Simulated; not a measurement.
# Tl4H12, RPBE: a self-consistent calculation at fixed positions

Program: an electronic-structure code (development build), plane waves with its own PAW datasets. The cell is a known structure type with other elements put in, at an estimated volume. It was generated, and needn't be a real material.

## Input

Lengths are in Å, energies in eV and positions fractional. Keys for the starting density, mixing and convergence are left out.

```yaml
crystal:
  lattice:
    - [5.440631, 0.0, 0.0]
    - [0.0, 6.526885, 0.0]
    - [0.0, 0.0, 4.532299]
  atoms:
    - { symbol: Tl, position: [0.353, 0.25, 0.038] }
    - { symbol: Tl, position: [0.147, 0.75, 0.538] }
    - { symbol: Tl, position: [0.853, 0.25, 0.462] }
    - { symbol: Tl, position: [0.647, 0.75, 0.962] }
    - { symbol: H, position: [0.165, 0.06, 0.363] }
    - { symbol: H, position: [0.335, 0.94, 0.863] }
    - { symbol: H, position: [0.665, 0.44, 0.137] }
    - { symbol: H, position: [0.835, 0.56, 0.637] }
    - { symbol: H, position: [0.835, 0.94, 0.637] }
    - { symbol: H, position: [0.665, 0.06, 0.137] }
    - { symbol: H, position: [0.335, 0.56, 0.863] }
    - { symbol: H, position: [0.165, 0.44, 0.363] }
    - { symbol: H, position: [0.528, 0.25, 0.601] }
    - { symbol: H, position: [0.972, 0.75, 0.101] }
    - { symbol: H, position: [0.028, 0.25, 0.899] }
    - { symbol: H, position: [0.472, 0.75, 0.399] }
kpoints:
  mp_grid: { grid: [4, 3, 4], shift: [0.5, 0.0, 0.0] }
magnetization:
  spin_polarized: false
scf:
  occupations: { method: cold, width: 0.1596 }
  lower_state_search: "off"
hamiltonian:
  pseudopotentials: { kind: paw }
  xc: rpbe
basis:
  ecutwfc: 420
```

## Result

- Free energy: -46013.6937 eV per cell, -2875.8559 eV per atom (its zero depends on the PAW datasets)
- Energy extrapolated to zero smearing: -46013.6935 eV per cell
- Valence electrons: 64
- k-points at the start of the run: 12
- Spin: not polarised

Electrons near each atom are the smooth valence density's integral over a sphere (radii in Å: Tl 1.40, H 0.66). The spheres may overlap, only waves up to 11 Å⁻¹ are summed, and the values aren't ionic charges.

| Atom | Electrons |
|---|---|
| Tl 1 | 11.32 |
| Tl 2 | 11.32 |
| Tl 3 | 11.32 |
| Tl 4 | 11.32 |
| H 5 | 0.60 |
| H 6 | 0.60 |
| H 7 | 0.60 |
| H 8 | 0.60 |
| H 9 | 0.60 |
| H 10 | 0.60 |
| H 11 | 0.60 |
| H 12 | 0.60 |
| H 13 | 0.63 |
| H 14 | 0.63 |
| H 15 | 0.63 |
| H 16 | 0.63 |

Long-wave Fourier components of the smooth valence density, as its integral over the cell times exp(-iG·r), in electrons:

| h k l | d, Å | Re | Im |
|---|---|---|---|
| 0 1 1 | 3.723 | -7.73 | 0.00 |
| 0 1 -1 | 3.723 | 7.73 | 0.00 |
| 1 0 1 | 3.482 | -18.2 | 0.00 |
| 1 0 -1 | 3.482 | -18.2 | 0.00 |
| 0 2 0 | 3.263 | -28.6 | 0.00 |
| 1 1 1 | 3.072 | -21.1 | 0.00 |
| 1 1 -1 | 3.072 | -21.1 | 0.00 |
| 1 -1 1 | 3.072 | 21.1 | 0.00 |
| 1 -1 -1 | 3.072 | 21.1 | 0.00 |
| 2 0 0 | 2.720 | -6.75 | 0.00 |
| 2 1 0 | 2.511 | 18.9 | 0.00 |
| 2 -1 0 | 2.511 | -18.9 | 0.00 |
| 1 2 1 | 2.381 | 9.28 | 0.00 |
| 1 2 -1 | 2.381 | 9.28 | 0.00 |

This state isn't known to be the ground state.
